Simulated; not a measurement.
# S2Pd2Ce2O2, PBE +U: a self-consistent calculation at fixed positions

Program: an electronic-structure code (development build), plane waves with its own PAW datasets. The cell is a known structure type with other elements put in, at an estimated volume. It was generated, and needn't be a real material.

## Input

Lengths are in Å, energies in eV and positions fractional. Keys for the starting density, mixing and convergence are left out.

```yaml
crystal:
  lattice:
    - [3.942569, 0.0, 0.0]
    - [0.0, 3.942569, 0.0]
    - [0.0, 0.0, 8.389567]
  atoms:
    - { symbol: S, position: [0.25, 0.25, 0.67], spin: 0.0 }
    - { symbol: S, position: [0.75, 0.75, 0.33], spin: 0.0 }
    - { symbol: Pd, position: [0.25, 0.75, 0.5], spin: -1.0 }
    - { symbol: Pd, position: [0.75, 0.25, 0.5], spin: -1.0 }
    - { symbol: Ce, position: [0.25, 0.25, 0.1508], spin: 1.0 }
    - { symbol: Ce, position: [0.75, 0.75, 0.8492], spin: 1.0 }
    - { symbol: O, position: [0.25, 0.75, 0.0], spin: 0.0 }
    - { symbol: O, position: [0.75, 0.25, 0.0], spin: 0.0 }
kpoints:
  mp_grid: { grid: [5, 5, 2], shift: [0.0, 0.0, 0.5] }
magnetization:
  spin_polarized: true
scf:
  occupations: { method: methfessel_paxton, width: 0.036 }
hamiltonian:
  pseudopotentials: { kind: paw }
  xc: pbe
  hubbard:
    projectors: all-electron-ortho-atomic
    sites:
      - { species: Ce, l: f, u_eff: 6.99 }
      - { species: Pd, l: d, u_eff: 1.23 }
    double_counting: amf
basis:
  ecutwfc: 420
```

## Result

- Free energy: -30050.6907 eV per cell, -3756.3363 eV per atom (its zero depends on the PAW datasets)
- Energy extrapolated to zero smearing: -30050.6908 eV per cell
- Valence electrons: 84
- k-points at the start of the run: 25 (the crystal's symmetry wasn't imposed)
- Spin: collinear
- Total spin moment of the cell: about 1.0 μB

Electrons near each atom are the smooth valence density's integral over a sphere (radii in Å: S 1.32, Pd 1.40, Ce 1.40, O 0.95). The spheres may overlap, only waves up to 11 Å⁻¹ are summed, and the values aren't ionic charges. The spin moments are the program's own, from other spheres that don't overlap.

| Atom | Electrons | Spin moment, μB |
|---|---|---|
| S 1 | 5.53 | -0.12 |
| S 2 | 5.53 | -0.12 |
| Pd 3 | 17.53 | -0.27 |
| Pd 4 | 17.54 | -0.26 |
| Ce 5 | 9.45 | 0.89 |
| Ce 6 | 9.45 | 0.89 |
| O 7 | 5.73 | 0.00 |
| O 8 | 5.73 | 0.01 |

Long-wave Fourier components of the smooth valence density, as its integral over the cell times exp(-iG·r), in electrons:

| h k l | d, Å | Re | Im |
|---|---|---|---|
| 0 0 1 | 8.390 | -15.2 | 0.00 |
| 0 0 2 | 4.195 | 30.3 | 0.00 |
| 0 1 1 | 3.568 | -3.81 | 0.00 |
| 0 1 -1 | 3.568 | 3.81 | 0.00 |
| 1 0 1 | 3.568 | -3.81 | 0.00 |
| 1 0 -1 | 3.568 | 3.81 | 0.00 |
| 0 1 2 | 2.873 | -12.2 | 0.00 |
| 0 1 -2 | 2.873 | 12.2 | 0.00 |
| 1 0 2 | 2.873 | -12.2 | 0.00 |
| 1 0 -2 | 2.873 | 12.2 | 0.00 |
| 0 0 3 | 2.796 | -16.6 | 0.00 |
| 1 1 0 | 2.788 | 17.8 | 0.00 |
| 1 -1 0 | 2.788 | -17.8 | 0.00 |
| 1 1 1 | 2.646 | -14.9 | 0.00 |

This state isn't known to be the ground state. An open f shell has many self-consistent states, and a run often ends in a higher one.
